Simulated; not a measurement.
# Sb2Fe2Yb, PBE: a self-consistent calculation at fixed positions

Program: an electronic-structure code (development build), plane waves with its own PAW datasets. The cell is a known structure type with other elements put in, then strained and with its atoms displaced. It was generated, and needn't be a real material.

## Input

Lengths are in Å, energies in eV and positions fractional. Keys for the starting density, mixing and convergence are left out.

```yaml
crystal:
  lattice:
    - [2.179747, 3.804387, -0.042876]
    - [-2.272344, 3.857847, -0.047187]
    - [0.007104, -0.085688, 7.135798]
  atoms:
    - { symbol: Sb, position: [0.340455, 0.321373, 0.258315] }
    - { symbol: Sb, position: [0.699169, 0.646505, 0.701389] }
    - { symbol: Fe, position: [0.344925, 0.331077, 0.620047] }
    - { symbol: Fe, position: [0.635926, 0.690905, 0.385816] }
    - { symbol: Yb, position: [0.998911, 0.011006, 0.995613] }
kpoints:
  mp_grid: { grid: [5, 5, 3], shift: [0.5, 0.0, 0.0] }
magnetization:
  spin_polarized: false
scf:
  occupations: { method: fermi_dirac }
  lower_state_search: "off"
hamiltonian:
  pseudopotentials: { kind: paw }
  xc: pbe
basis:
  ecutwfc: 420
```

## Result

- Free energy: -35724.1572 eV per cell, -7144.8314 eV per atom (its zero depends on the PAW datasets)
- Energy extrapolated to zero smearing: -35723.9903 eV per cell
- Valence electrons: 86
- k-points at the start of the run: 38
- Spin: not polarised

Electrons near each atom are the smooth valence density's integral over a sphere (radii in Å: Sb 1.40, Fe 1.40, Yb 1.40). The spheres may overlap, only waves up to 11 Å⁻¹ are summed, and the values aren't ionic charges.

| Atom | Electrons |
|---|---|
| Sb 1 | 13.24 |
| Sb 2 | 13.40 |
| Fe 3 | 15.51 |
| Fe 4 | 15.64 |
| Yb 5 | 21.95 |

Long-wave Fourier components of the smooth valence density, as its integral over the cell times exp(-iG·r), in electrons:

| h k l | d, Å | Re | Im |
|---|---|---|---|
| 0 0 1 | 7.134 | -4.97 | 0.41 |
| 0 1 0 | 3.889 | -3.50 | -1.66 |
| 1 1 0 | 3.829 | -4.80 | -0.78 |
| 1 0 0 | 3.809 | -6.16 | 0.30 |
| 0 0 2 | 3.567 | 2.10 | -3.86 |
| 0 1 -1 | 3.434 | 28.7 | -1.83 |
| 1 1 -1 | 3.408 | 26.3 | 0.81 |
| 0 1 1 | 3.396 | 25.7 | -6.06 |
| 1 0 -1 | 3.375 | 33.7 | -5.19 |
| 1 0 1 | 3.345 | 25.5 | 1.54 |
| 1 1 1 | 3.341 | 28.7 | 1.41 |
| 0 1 -2 | 2.647 | 36.1 | -2.92 |
| 1 1 -2 | 2.642 | 7.74 | -5.84 |
| 1 0 -2 | 2.617 | 31.5 | 0.28 |

This state isn't known to be the ground state.
